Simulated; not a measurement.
# Cu2Sc2, PBE: a self-consistent calculation at fixed positions

Program: an electronic-structure code (development build), plane waves with its own PAW datasets. The cell is a known structure type with other elements put in, at an estimated volume. It was generated, and needn't be a real material.

## Input

Lengths are in Å, energies in eV and positions fractional. Keys for the starting density, mixing and convergence are left out.

```yaml
crystal:
  lattice:
    - [3.399057, 0.0, 0.0]
    - [0.0, 3.399057, 0.0]
    - [0.0, 0.0, 6.471735]
  atoms:
    - { symbol: Cu, position: [0.0, 0.5, 0.105] }
    - { symbol: Cu, position: [0.5, 0.0, 0.895] }
    - { symbol: Sc, position: [0.0, 0.5, 0.645] }
    - { symbol: Sc, position: [0.5, 0.0, 0.355] }
kpoints:
  mp_grid: { grid: [5, 5, 3], shift: [0.5, 0.5, 0.5] }
magnetization:
  spin_polarized: false
scf:
  occupations: { method: fermi_dirac, width: 0.1036 }
  lower_state_search: "off"
hamiltonian:
  pseudopotentials: { kind: paw }
  xc: pbe
basis:
  ecutwfc: 420
```

## Result

- Free energy: -17522.2901 eV per cell, -4380.5725 eV per atom (its zero depends on the PAW datasets)
- Energy extrapolated to zero smearing: -17522.2181 eV per cell
- Valence electrons: 60
- k-points at the start of the run: 12
- Spin: not polarised

Electrons near each atom are the smooth valence density's integral over a sphere (radii in Å: Cu 1.40, Sc 1.40). The spheres may overlap, only waves up to 11 Å⁻¹ are summed, and the values aren't ionic charges.

| Atom | Electrons |
|---|---|
| Cu 1 | 18.35 |
| Cu 2 | 18.35 |
| Sc 3 | 9.54 |
| Sc 4 | 9.54 |

Long-wave Fourier components of the smooth valence density, as the integral over the cell of the density times exp(-iG·r), in electrons:

| h k l | d, Å | Re | Im |
|---|---|---|---|
| 0 0 1 | 6.472 | 16.5 | 0.00 |
| 0 0 2 | 3.236 | 4.12 | 0.00 |
| 0 1 1 | 3.009 | 0.00 | 7.97 |
| 0 1 -1 | 3.009 | 0.00 | -7.97 |
| 1 0 1 | 3.009 | 0.00 | -7.97 |
| 1 0 -1 | 3.009 | 0.00 | 7.97 |
| 1 1 0 | 2.404 | -36.0 | 0.00 |
| 1 -1 0 | 2.404 | -36.0 | 0.00 |
| 0 1 2 | 2.344 | 0.00 | 34.2 |
| 0 1 -2 | 2.344 | 0.00 | -34.2 |
| 1 0 2 | 2.344 | 0.00 | -34.2 |
| 1 0 -2 | 2.344 | 0.00 | 34.2 |
| 1 1 1 | 2.253 | -13.7 | 0.00 |
| 1 1 -1 | 2.253 | -13.7 | 0.00 |

This state isn't known to be the ground state.
